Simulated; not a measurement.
# Ag8Hg4S8, a composed functional: a self-consistent calculation at fixed positions

Program: an electronic-structure code (development build), plane waves with its own PAW datasets. The cell is strained, with displaced atoms. It was generated, and needn't be a real material.

## Input

Lengths are in Å, energies in eV and positions fractional. Keys for the starting density, mixing and convergence are left out.

```yaml
crystal:
  lattice:
    - [7.820138, 0.045153, -0.057287]
    - [0.044741, 7.954693, -0.070525]
    - [1.990168, -0.043663, 6.21281]
  atoms:
    - { symbol: Ag, position: [0.092832, 0.153015, 0.400224] }
    - { symbol: Ag, position: [0.595268, 0.1698, 0.449758] }
    - { symbol: Ag, position: [0.12414, 0.644788, 0.097141] }
    - { symbol: Ag, position: [0.668598, 0.657977, 0.038354] }
    - { symbol: Ag, position: [0.382413, 0.850786, 0.579835] }
    - { symbol: Ag, position: [0.880922, 0.764424, 0.564883] }
    - { symbol: Ag, position: [0.357047, 0.345652, 0.909646] }
    - { symbol: Ag, position: [0.863442, 0.348613, 0.898513] }
    - { symbol: Hg, position: [0.996018, 0.960111, 0.939912] }
    - { symbol: Hg, position: [0.509218, 0.006225, 0.989668] }
    - { symbol: Hg, position: [0.270725, 0.50541, 0.486729] }
    - { symbol: Hg, position: [0.748077, 0.531034, 0.503896] }
    - { symbol: S, position: [0.457639, 0.358861, 0.226366] }
    - { symbol: S, position: [0.032907, 0.375134, 0.230075] }
    - { symbol: S, position: [0.251898, 0.904315, 0.285393] }
    - { symbol: S, position: [0.77257, 0.845198, 0.27356] }
    - { symbol: S, position: [0.030356, 0.637955, 0.793151] }
    - { symbol: S, position: [0.537011, 0.669036, 0.747305] }
    - { symbol: S, position: [0.244265, 0.107896, 0.74764] }
    - { symbol: S, position: [0.747436, 0.147691, 0.741737] }
kpoints:
  mp_grid: { grid: [3, 3, 3], shift: [0.0, 0.0, 0.0] }
magnetization:
  spin_polarized: false
scf:
  occupations: { method: fermi_dirac }
  lower_state_search: "off"
hamiltonian:
  pseudopotentials: { kind: paw }
  xc: { exchange: r2scan, correlation: pbe }
basis:
  ecutwfc: 500
```

## Result

- Free energy: -123377.8688 eV per cell, -6168.8934 eV per atom (its zero depends on the PAW datasets)
- Energy extrapolated to zero smearing: -123377.8654 eV per cell
- Valence electrons: 280
- k-points at the start of the run: 14
- Spin: not polarised

Electrons near each atom are the smooth valence density's integral over a sphere (radii in Å: Ag 1.40, Hg 1.40, S 1.32). The spheres may overlap, only waves up to 11 Å⁻¹ are summed, and the values aren't ionic charges.

| Atom | Electrons |
|---|---|
| Ag 1 | 18.27 |
| Ag 2 | 17.96 |
| Ag 3 | 18.21 |
| Ag 4 | 18.11 |
| Ag 5 | 18.24 |
| Ag 6 | 18.50 |
| Ag 7 | 18.07 |
| Ag 8 | 18.13 |
| Hg 9 | 18.65 |
| Hg 10 | 18.61 |
| Hg 11 | 18.73 |
| Hg 12 | 18.98 |
| S 13 | 5.58 |
| S 14 | 5.54 |
| S 15 | 5.46 |
| S 16 | 5.43 |
| S 17 | 5.58 |
| S 18 | 5.69 |
| S 19 | 5.54 |
| S 20 | 5.53 |

Long-wave Fourier components of the smooth valence density, as its integral over the cell times exp(-iG·r), in electrons:

| h k l | d, Å | Re | Im |
|---|---|---|---|
| 0 1 0 | 7.953 | -8.72 | 10.3 |
| 1 0 0 | 7.464 | 2.82 | 2.17 |
| 0 0 1 | 6.226 | -2.77 | 11.7 |
| 1 0 1 | 5.688 | -4.18 | -1.90 |
| 1 1 0 | 5.487 | -16.9 | 3.97 |
| 1 -1 0 | 5.399 | 3.06 | -16.1 |
| 0 1 -1 | 4.945 | 6.51 | -5.36 |
| 0 1 1 | 4.861 | 2.51 | 1.84 |
| 1 -1 1 | 4.635 | 5.45 | 1.46 |
| 1 1 1 | 4.618 | 4.10 | 10.7 |
| 1 0 -1 | 4.204 | 13.8 | 6.12 |
| 0 2 0 | 3.977 | 1.39 | -10.2 |
| 1 1 -1 | 3.750 | -9.05 | 3.16 |
| 2 0 0 | 3.732 | -0.27 | 4.22 |

This state isn't known to be the ground state.
